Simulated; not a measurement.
# F12Pd2Zn2, PBE: a self-consistent calculation at fixed positions

Program: an electronic-structure code (development build), plane waves with its own PAW datasets. The cell is a slab in vacuum. It was generated, and needn't be a real material.

## Input

Lengths are in Å, energies in eV and positions fractional. Keys for the starting density, mixing and convergence are left out.

```yaml
crystal:
  lattice:
    - [5.114487, 0.0, 0.0]
    - [-2.341775, 4.49639, 0.0]
    - [0.0, 0.0, 15.441939]
  atoms:
    - { symbol: F, position: [0.849842, 0.582464, 0.177617] }
    - { symbol: F, position: [0.201858, 0.315709, 0.444597] }
    - { symbol: F, position: [0.351221, 0.670392, 0.093013] }
    - { symbol: F, position: [0.716267, 0.416672, 0.357856] }
    - { symbol: F, position: [0.908424, 0.761023, 0.021018] }
    - { symbol: F, position: [0.267631, 0.487534, 0.285691] }
    - { symbol: F, position: [0.446775, 0.184781, 0.053413] }
    - { symbol: F, position: [0.792573, 0.896838, 0.31679] }
    - { symbol: F, position: [0.94027, 0.067474, 0.143563] }
    - { symbol: F, position: [0.27729, 0.812904, 0.408476] }
    - { symbol: F, position: [0.3763, 0.007151, 0.216991] }
    - { symbol: F, position: [0.727404, 0.736204, 0.479453] }
    - { symbol: Pd, position: [0.154488, 0.887638, 0.118441] }
    - { symbol: Pd, position: [0.485728, 0.596848, 0.384536] }
    - { symbol: Zn, position: [0.831564, 0.23631, 0.251303] }
    - { symbol: Zn, position: [0.177898, 0.982714, 0.517637] }
kpoints:
  mp_grid: { grid: [4, 4, 1], shift: [0.0, 0.0, 0.0] }
magnetization:
  spin_polarized: false
scf:
  occupations: { method: fermi_dirac }
  lower_state_search: "off"
hamiltonian:
  pseudopotentials: { kind: paw }
  xc: pbe
basis:
  ecutwfc: 420
```

## Result

- Free energy: -30270.8074 eV per cell, -1891.9255 eV per atom (its zero depends on the PAW datasets)
- Energy extrapolated to zero smearing: -30270.6443 eV per cell
- Valence electrons: 144
- k-points at the start of the run: 10
- Spin: not polarised

Electrons near each atom are the smooth valence density's integral over a sphere (radii in Å: F 0.96, Pd 1.40, Zn 1.40). The spheres may overlap, only waves up to 11 Å⁻¹ are summed, and the values aren't ionic charges.

| Atom | Electrons |
|---|---|
| F 1 | 6.74 |
| F 2 | 6.82 |
| F 3 | 6.65 |
| F 4 | 6.75 |
| F 5 | 6.62 |
| F 6 | 6.76 |
| F 7 | 6.63 |
| F 8 | 6.73 |
| F 9 | 6.80 |
| F 10 | 6.72 |
| F 11 | 6.76 |
| F 12 | 6.76 |
| Pd 13 | 18.99 |
| Pd 14 | 19.02 |
| Zn 15 | 11.41 |
| Zn 16 | 10.99 |

Long-wave Fourier components of the smooth valence density, as its integral over the cell times exp(-iG·r), in electrons:

| h k l | d, Å | Re | Im |
|---|---|---|---|
| 0 0 1 | 15.442 | -11.7 | -85.1 |
| 0 0 2 | 7.721 | 8.17 | -2.14 |
| 0 0 3 | 5.147 | -9.97 | -31.2 |
| 1 0 0 | 4.536 | 3.08 | -13.9 |
| 0 1 0 | 4.496 | 8.79 | 21.4 |
| 1 -1 0 | 4.353 | 13.7 | -13.3 |
| 1 0 1 | 4.352 | 12.5 | 0.46 |
| 1 0 -1 | 4.352 | 13.7 | 1.02 |
| 0 1 1 | 4.317 | 19.7 | 0.68 |
| 0 1 -1 | 4.317 | 6.41 | -1.51 |
| 1 -1 1 | 4.190 | -13.7 | -15.3 |
| 1 -1 -1 | 4.190 | -18.4 | -18.2 |
| 1 0 2 | 3.911 | -14.3 | -40.8 |
| 1 0 -2 | 3.911 | 10.0 | 4.69 |

This state isn't known to be the ground state.
